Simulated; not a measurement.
# Li8P8, a composed functional: a self-consistent calculation at fixed positions

Program: an electronic-structure code (development build), plane waves with its own PAW datasets. The cell is a crystal's, with a point defect. It was generated, and needn't be a real material.

## Input

Lengths are in Å, energies in eV and positions fractional. Keys for the starting density, mixing and convergence are left out.

```yaml
crystal:
  lattice:
    - [5.455053, 0.154207, 0.110401]
    - [0.139558, 5.049741, 0.060687]
    - [0.996905, 0.133081, 9.035153]
  atoms:
    - { symbol: Li, position: [0.903905, 0.399756, 0.330846] }
    - { symbol: P, position: [0.600403, 0.898283, 0.168908] }
    - { symbol: Li, position: [0.089027, 0.588435, 0.669479] }
    - { symbol: Li, position: [0.404243, 0.101235, 0.826933] }
    - { symbol: Li, position: [0.182455, 0.667965, 0.043989] }
    - { symbol: Li, position: [0.313607, 0.165184, 0.453827] }
    - { symbol: Li, position: [0.813725, 0.333355, 0.957045] }
    - { symbol: Li, position: [0.691111, 0.825641, 0.542518] }
    - { symbol: P, position: [0.002201, 0.910898, 0.295677] }
    - { symbol: P, position: [0.49493, 0.409399, 0.203587] }
    - { symbol: Li, position: [0.990779, 0.086386, 0.70456] }
    - { symbol: P, position: [0.503904, 0.578773, 0.794118] }
    - { symbol: P, position: [0.192056, 0.158483, 0.101172] }
    - { symbol: P, position: [0.312407, 0.661329, 0.399843] }
    - { symbol: P, position: [0.807047, 0.844898, 0.896468] }
    - { symbol: P, position: [0.683808, 0.340513, 0.60111] }
kpoints:
  mp_grid: { grid: [4, 4, 2], shift: [0.5, 0.0, 0.5] }
magnetization:
  spin_polarized: false
scf:
  occupations: { method: gaussian, width: 0.0804 }
  lower_state_search: "off"
hamiltonian:
  pseudopotentials: { kind: paw }
  xc: { exchange: { rpbe: 0.56, b88: 0.44 }, correlation: lda }
basis:
  ecutwfc: 420
```

## Result

- Free energy: -7860.5429 eV per cell, -491.2839 eV per atom (its zero depends on the PAW datasets)
- Energy extrapolated to zero smearing: -7860.5332 eV per cell
- Valence electrons: 64
- k-points at the start of the run: 16
- Spin: not polarised

Electrons near each atom are the smooth valence density's integral over a sphere (radii in Å: Li 1.40, P 1.39). The spheres may overlap, only waves up to 11 Å⁻¹ are summed, and the values aren't ionic charges.

| Atom | Electrons |
|---|---|
| Li 1 | 2.76 |
| P 2 | 4.29 |
| Li 3 | 2.68 |
| Li 4 | 2.77 |
| Li 5 | 2.76 |
| Li 6 | 2.72 |
| Li 7 | 2.76 |
| Li 8 | 2.74 |
| P 9 | 4.67 |
| P 10 | 4.61 |
| Li 11 | 3.04 |
| P 12 | 4.60 |
| P 13 | 4.58 |
| P 14 | 4.62 |
| P 15 | 4.53 |
| P 16 | 4.63 |

Long-wave Fourier components of the smooth valence density, as its integral over the cell times exp(-iG·r), in electrons:

| h k l | d, Å | Re | Im |
|---|---|---|---|
| 0 0 1 | 9.011 | 1.20 | -3.02 |
| 1 0 0 | 5.404 | -2.33 | 1.18 |
| 0 1 0 | 5.043 | -0.31 | 0.98 |
| 1 0 1 | 4.923 | -5.25 | -0.23 |
| 0 0 2 | 4.506 | -3.82 | -0.19 |
| 0 1 1 | 4.444 | 2.64 | -1.45 |
| 1 0 -1 | 4.392 | 4.76 | 0.60 |
| 0 1 -1 | 4.359 | 2.15 | 1.54 |
| 1 1 0 | 3.788 | 3.06 | 0.72 |
| 1 0 2 | 3.703 | 0.98 | 0.44 |
| 1 1 1 | 3.634 | -1.51 | 0.29 |
| 1 -1 0 | 3.594 | 3.01 | 0.02 |
| 1 -1 1 | 3.421 | 1.09 | -0.09 |
| 0 1 2 | 3.398 | -2.46 | 0.28 |

This state isn't known to be the ground state.
